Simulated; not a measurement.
# O4ClIn2Dy, PBE: a self-consistent calculation at fixed positions

Program: an electronic-structure code (development build), plane waves with its own PAW datasets. The cell is a known structure type with other elements put in, then strained and with its atoms displaced. It was generated, and needn't be a real material.

## Input

Lengths are in Å, energies in eV and positions fractional. Keys for the starting density, mixing and convergence are left out.

```yaml
crystal:
  lattice:
    - [3.920294, 0.124027, 0.00908]
    - [0.124027, 3.699209, 0.16512]
    - [0.020944, 0.380872, 8.829416]
  atoms:
    - { symbol: O, position: [0.493849, 0.984172, 0.842212] }
    - { symbol: O, position: [0.006333, 0.49512, 0.846722] }
    - { symbol: O, position: [0.455795, 0.017504, 0.161979] }
    - { symbol: O, position: [9.7e-05, 0.484315, 0.165404] }
    - { symbol: Cl, position: [0.994992, 0.014905, 0.482836] }
    - { symbol: In, position: [0.513188, 0.471065, 0.714721] }
    - { symbol: In, position: [0.516599, 0.481894, 0.284398] }
    - { symbol: Dy, position: [0.007134, 0.974294, 0.993798] }
kpoints:
  mp_grid: { grid: [5, 5, 2], shift: [0.5, 0.0, 0.0] }
magnetization:
  spin_polarized: false
scf:
  occupations: { method: fermi_dirac }
  lower_state_search: "off"
hamiltonian:
  pseudopotentials: { kind: paw }
  xc: pbe
basis:
  ecutwfc: 420
```

## Result

- Free energy: -25149.6725 eV per cell, -3143.7091 eV per atom (its zero depends on the PAW datasets)
- Energy extrapolated to zero smearing: -25149.3636 eV per cell
- Valence electrons: 77
- k-points at the start of the run: 26
- Spin: not polarised

Electrons near each atom are the smooth valence density's integral over a sphere (radii in Å: O 0.95, Cl 1.28, In 1.40, Dy 1.40). The spheres may overlap, only waves up to 11 Å⁻¹ are summed, and the values aren't ionic charges.

| Atom | Electrons |
|---|---|
| O 1 | 5.65 |
| O 2 | 5.64 |
| O 3 | 5.62 |
| O 4 | 5.61 |
| Cl 5 | 6.13 |
| In 6 | 11.39 |
| In 7 | 11.41 |
| Dy 8 | 17.96 |

Long-wave Fourier components of the smooth valence density, as its integral over the cell times exp(-iG·r), in electrons:

| h k l | d, Å | Re | Im |
|---|---|---|---|
| 0 0 1 | 8.804 | 19.6 | -0.32 |
| 0 0 2 | 4.402 | -6.03 | 2.66 |
| 1 0 0 | 3.914 | 1.75 | -0.63 |
| 0 1 0 | 3.683 | 1.39 | -1.36 |
| 1 0 1 | 3.577 | 13.0 | -2.27 |
| 1 0 -1 | 3.576 | 14.2 | -1.81 |
| 0 1 1 | 3.509 | 12.4 | 3.11 |
| 0 1 -1 | 3.297 | 13.5 | 2.43 |
| 0 1 2 | 2.955 | 27.4 | 5.47 |
| 0 0 3 | 2.935 | 0.48 | 1.83 |
| 1 0 2 | 2.925 | 28.1 | 0.81 |
| 1 0 -2 | 2.924 | 29.7 | -2.81 |
| 1 1 0 | 2.773 | 11.9 | 0.27 |
| 0 1 -2 | 2.710 | 27.9 | 2.29 |

This state isn't known to be the ground state.
